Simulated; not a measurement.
# P4Pt2, a composed functional: a self-consistent calculation at fixed positions

Program: an electronic-structure code (development build), plane waves with its own PAW datasets. The cell is a known structure type with other elements put in, at an estimated volume. It was generated, and needn't be a real material.

## Input

Lengths are in Å, energies in eV and positions fractional. Keys for the starting density, mixing and convergence are left out.

```yaml
crystal:
  lattice:
    - [3.191393, 0.0, 0.0]
    - [1.595696, -5.626659, 0.0]
    - [0.0, 0.0, -5.01483]
  atoms:
    - { symbol: P, position: [0.4299, 0.1402, 0.8833] }
    - { symbol: P, position: [0.5701, 0.8598, 0.3833] }
    - { symbol: P, position: [0.298, 0.404, 0.1997] }
    - { symbol: P, position: [0.702, 0.596, 0.6997] }
    - { symbol: Pt, position: [0.09314, 0.81372, 0.0] }
    - { symbol: Pt, position: [0.90686, 0.18628, 0.5] }
kpoints:
  mp_grid: { grid: [6, 3, 4], shift: [0.0, 0.5, 0.5] }
magnetization:
  spin_polarized: false
scf:
  occupations: { method: gaussian, width: 0.012 }
  lower_state_search: "off"
hamiltonian:
  pseudopotentials: { kind: paw }
  xc: { exchange: r2scan, correlation: pbe }
basis:
  ecutwfc: 500
```

## Result

- Free energy: -28105.1994 eV per cell, -4684.1999 eV per atom (its zero depends on the PAW datasets)
- Energy extrapolated to zero smearing: -28105.1992 eV per cell
- Valence electrons: 56
- k-points at the start of the run: 20
- Spin: not polarised

Electrons near each atom are the smooth valence density's integral over a sphere (radii in Å: P 1.39, Pt 1.40). The spheres may overlap, only waves up to 11 Å⁻¹ are summed, and the values aren't ionic charges.

| Atom | Electrons |
|---|---|
| P 1 | 4.90 |
| P 2 | 4.90 |
| P 3 | 4.77 |
| P 4 | 4.77 |
| Pt 5 | 17.24 |
| Pt 6 | 17.24 |

Long-wave Fourier components of the smooth valence density, as its integral over the cell times exp(-iG·r), in electrons:

| h k l | d, Å | Re | Im |
|---|---|---|---|
| 0 1 0 | 5.627 | 10.6 | 0.00 |
| 0 1 1 | 3.744 | -0.15 | 19.9 |
| 0 1 -1 | 3.744 | 0.15 | 19.9 |
| 1 0 0 | 3.070 | 14.2 | 0.00 |
| 1 1 0 | 3.070 | 14.2 | 0.00 |
| 0 2 0 | 2.813 | -13.7 | 0.00 |
| 1 1 1 | 2.619 | 1.50 | 11.9 |
| 1 1 -1 | 2.619 | -1.50 | 11.9 |
| 1 0 1 | 2.619 | -1.49 | -11.9 |
| 1 0 -1 | 2.619 | 1.49 | -11.9 |
| 0 0 2 | 2.507 | 16.4 | 0.81 |
| 0 2 1 | 2.454 | 3.09 | 11.7 |
| 0 2 -1 | 2.454 | -3.09 | 11.7 |
| 1 2 0 | 2.431 | -2.11 | 0.00 |

This state isn't known to be the ground state.
